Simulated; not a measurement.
# Bi2P2, LDA: a self-consistent calculation at fixed positions

Program: an electronic-structure code (development build), plane waves with its own PAW datasets. The cell is a known structure type with other elements put in, then strained and with its atoms displaced. It was generated, and needn't be a real material.

## Input

Lengths are in Å, energies in eV and positions fractional. Keys for the starting density, mixing and convergence are left out.

```yaml
crystal:
  lattice:
    - [3.000881, 2.851519, -0.017445]
    - [2.97874, -2.828252, -0.017354]
    - [1.036145, 0.003959, -11.212981]
  atoms:
    - { symbol: Bi, position: [0.812912, 0.787691, 0.34317] }
    - { symbol: Bi, position: [0.186111, 0.197449, 0.63995] }
    - { symbol: P, position: [0.74376, 0.724042, 0.607812] }
    - { symbol: P, position: [0.270755, 0.242111, 0.399278] }
kpoints:
  mp_grid: { grid: [5, 5, 2], shift: [0.5, 0.5, 0.0] }
magnetization:
  spin_polarized: false
scf:
  occupations: { method: fermi_dirac }
  lower_state_search: "off"
hamiltonian:
  pseudopotentials: { kind: paw }
  xc: lda
basis:
  ecutwfc: 420
```

## Result

- Free energy: -25622.0486 eV per cell, -6405.5121 eV per atom (its zero depends on the PAW datasets)
- Energy extrapolated to zero smearing: -25622.0203 eV per cell
- Valence electrons: 40
- k-points at the start of the run: 26
- Spin: not polarised

Electrons near each atom are the smooth valence density's integral over a sphere (radii in Å: Bi 1.40, P 1.39). The spheres may overlap, only waves up to 11 Å⁻¹ are summed, and the values aren't ionic charges.

| Atom | Electrons |
|---|---|
| Bi 1 | 12.70 |
| Bi 2 | 12.78 |
| P 3 | 4.22 |
| P 4 | 4.25 |

Long-wave Fourier components of the smooth valence density, as its integral over the cell times exp(-iG·r), in electrons:

| h k l | d, Å | Re | Im |
|---|---|---|---|
| 0 0 1 | 11.207 | -24.3 | -0.72 |
| 0 0 2 | 5.603 | -5.00 | -0.82 |
| 1 0 0 | 4.125 | 7.47 | 0.04 |
| 0 1 0 | 4.093 | 5.38 | 0.24 |
| 1 0 1 | 3.959 | 7.17 | 0.77 |
| 0 1 1 | 3.931 | 8.88 | 0.93 |
| 1 0 -1 | 3.788 | -15.3 | 0.87 |
| 0 1 -1 | 3.764 | -14.7 | 0.54 |
| 0 0 3 | 3.736 | 19.9 | 2.72 |
| 1 0 2 | 3.435 | -13.4 | -2.31 |
| 0 1 2 | 3.416 | -13.3 | -2.43 |
| 1 0 -2 | 3.219 | 8.99 | -1.31 |
| 0 1 -2 | 3.204 | 10.2 | -1.40 |
| 1 1 0 | 2.975 | -15.5 | -0.80 |

This state isn't known to be the ground state.
